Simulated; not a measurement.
# CrF6Zn, a composed functional: a self-consistent calculation at fixed positions

Program: an electronic-structure code (development build), plane waves with its own PAW datasets. The cell is a known structure type with other elements put in, at an estimated volume. It was generated, and needn't be a real material.

## Input

Lengths are in Å, energies in eV and positions fractional. Keys for the starting density, mixing and convergence are left out.

```yaml
crystal:
  lattice:
    - [5.149189, 0.0, 0.0]
    - [-2.574594, 4.459333, 0.0]
    - [0.0, -2.972885, 4.431074]
  atoms:
    - { symbol: Cr, position: [0.0, 0.0, 0.0] }
    - { symbol: F, position: [0.245, 0.9, 0.76] }
    - { symbol: F, position: [0.86, 0.105, 0.76] }
    - { symbol: F, position: [0.655, 0.515, 0.76] }
    - { symbol: F, position: [0.755, 0.1, 0.24] }
    - { symbol: F, position: [0.14, 0.895, 0.24] }
    - { symbol: F, position: [0.345, 0.485, 0.24] }
    - { symbol: Zn, position: [0.5, 0.0, 0.5] }
kpoints:
  mp_grid: { grid: [4, 5, 4], shift: [0.5, 0.0, 0.0] }
magnetization:
  spin_polarized: false
scf:
  occupations: { method: fermi_dirac }
  lower_state_search: "off"
hamiltonian:
  pseudopotentials: { kind: paw }
  xc: { exchange: r2scan, correlation: pbe }
basis:
  ecutwfc: 500
```

## Result

- Free energy: -11568.4753 eV per cell, -1446.0594 eV per atom (its zero depends on the PAW datasets)
- Energy extrapolated to zero smearing: -11568.2907 eV per cell
- Valence electrons: 68
- k-points at the start of the run: 40
- Spin: not polarised

Electrons near each atom are the smooth valence density's integral over a sphere (radii in Å: Cr 1.40, F 0.96, Zn 1.40). The spheres may overlap, only waves up to 11 Å⁻¹ are summed, and the values aren't ionic charges.

| Atom | Electrons |
|---|---|
| Cr 1 | 14.51 |
| F 2 | 6.76 |
| F 3 | 6.76 |
| F 4 | 6.76 |
| F 5 | 6.76 |
| F 6 | 6.76 |
| F 7 | 6.76 |
| Zn 8 | 11.72 |

Long-wave Fourier components of the smooth valence density, as its integral over the cell times exp(-iG·r), in electrons:

| h k l | d, Å | Re | Im |
|---|---|---|---|
| 0 0 1 | 4.431 | 3.62 | 0.00 |
| 0 1 -1 | 4.228 | 2.51 | 0.00 |
| 1 0 0 | 4.228 | 2.51 | 0.00 |
| 1 -1 0 | 4.228 | 2.51 | 0.00 |
| 0 1 0 | 3.703 | 26.5 | 0.00 |
| 1 0 -1 | 3.703 | 26.5 | 0.00 |
| 1 -1 1 | 3.703 | 26.5 | 0.00 |
| 0 1 -2 | 2.665 | 10.2 | 0.00 |
| 1 0 1 | 2.665 | 10.2 | 0.00 |
| 1 -1 -1 | 2.665 | 10.2 | 0.00 |
| 1 -2 1 | 2.575 | 2.76 | 0.00 |
| 1 1 -1 | 2.575 | 2.76 | 0.00 |
| 2 -1 0 | 2.575 | 2.76 | 0.00 |
| 1 0 -2 | 2.284 | -0.05 | 0.00 |

This state isn't known to be the ground state.
